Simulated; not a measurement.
# Y4Cd4, BLYP: a self-consistent calculation at fixed positions

Program: an electronic-structure code (development build), plane waves with its own PAW datasets. The cell is a crystal's, with a point defect. It was generated, and needn't be a real material.

## Input

Lengths are in Å, energies in eV and positions fractional. Keys for the starting density, mixing and convergence are left out.

```yaml
crystal:
  lattice:
    - [7.652199, 0.021508, 0.001822]
    - [0.021508, 7.646298, -0.033532]
    - [0.000911, -0.016766, 3.78457]
  atoms:
    - { symbol: "Y", position: [0.239163, 0.249148, 0.522815] }
    - { symbol: "Y", position: [0.272212, 0.735283, 0.499061] }
    - { symbol: Cd, position: [0.770201, 0.25103, 0.542278] }
    - { symbol: "Y", position: [0.743669, 0.739485, 0.499711] }
    - { symbol: Cd, position: [0.996791, 0.004534, 0.031357] }
    - { symbol: Cd, position: [0.979188, 0.505379, 0.956601] }
    - { symbol: "Y", position: [0.479257, 0.008874, 0.983349] }
    - { symbol: Cd, position: [0.500785, 0.50995, 0.993087] }
kpoints:
  mp_grid: { grid: [3, 3, 5], shift: [0.5, 0.5, 0.5] }
magnetization:
  spin_polarized: false
scf:
  occupations: { method: gaussian, width: 0.0984 }
  lower_state_search: "off"
hamiltonian:
  pseudopotentials: { kind: paw }
  xc: blyp
basis:
  ecutwfc: 420
```

## Result

- Free energy: -48525.9763 eV per cell, -6065.7470 eV per atom (its zero depends on the PAW datasets)
- Energy extrapolated to zero smearing: -48525.9537 eV per cell
- Valence electrons: 124
- k-points at the start of the run: 23
- Spin: not polarised

Electrons near each atom are the smooth valence density's integral over a sphere (radii in Å: Y 1.40, Cd 1.40). The spheres may overlap, only waves up to 11 Å⁻¹ are summed, and the values aren't ionic charges.

| Atom | Electrons |
|---|---|
| Y 1 | 8.88 |
| Y 2 | 8.89 |
| Cd 3 | 18.70 |
| Y 4 | 8.85 |
| Cd 5 | 18.76 |
| Cd 6 | 18.80 |
| Y 7 | 8.98 |
| Cd 8 | 18.82 |

Long-wave Fourier components of the smooth valence density, as the integral over the cell of the density times exp(-iG·r), in electrons:

| h k l | d, Å | Re | Im |
|---|---|---|---|
| 1 0 0 | 7.652 | 10.3 | 10.7 |
| 0 1 0 | 7.646 | -10.6 | -8.42 |
| 1 1 0 | 5.424 | 18.1 | -7.96 |
| 1 -1 0 | 5.394 | 0.63 | 1.77 |
| 2 0 0 | 3.826 | 17.8 | 10.5 |
| 0 2 0 | 3.823 | 17.7 | -6.55 |
| 0 0 1 | 3.784 | 17.4 | 7.42 |
| 2 1 0 | 3.429 | -5.70 | 7.54 |
| 1 2 0 | 3.428 | 6.97 | -6.38 |
| 2 -1 0 | 3.414 | -9.00 | -10.8 |
| 1 -2 0 | 3.412 | 7.96 | -8.02 |
| 0 1 -1 | 3.404 | -11.9 | 15.6 |
| 1 0 1 | 3.393 | 3.41 | -6.37 |
| 1 0 -1 | 3.392 | 10.1 | -7.05 |

This state isn't known to be the ground state.
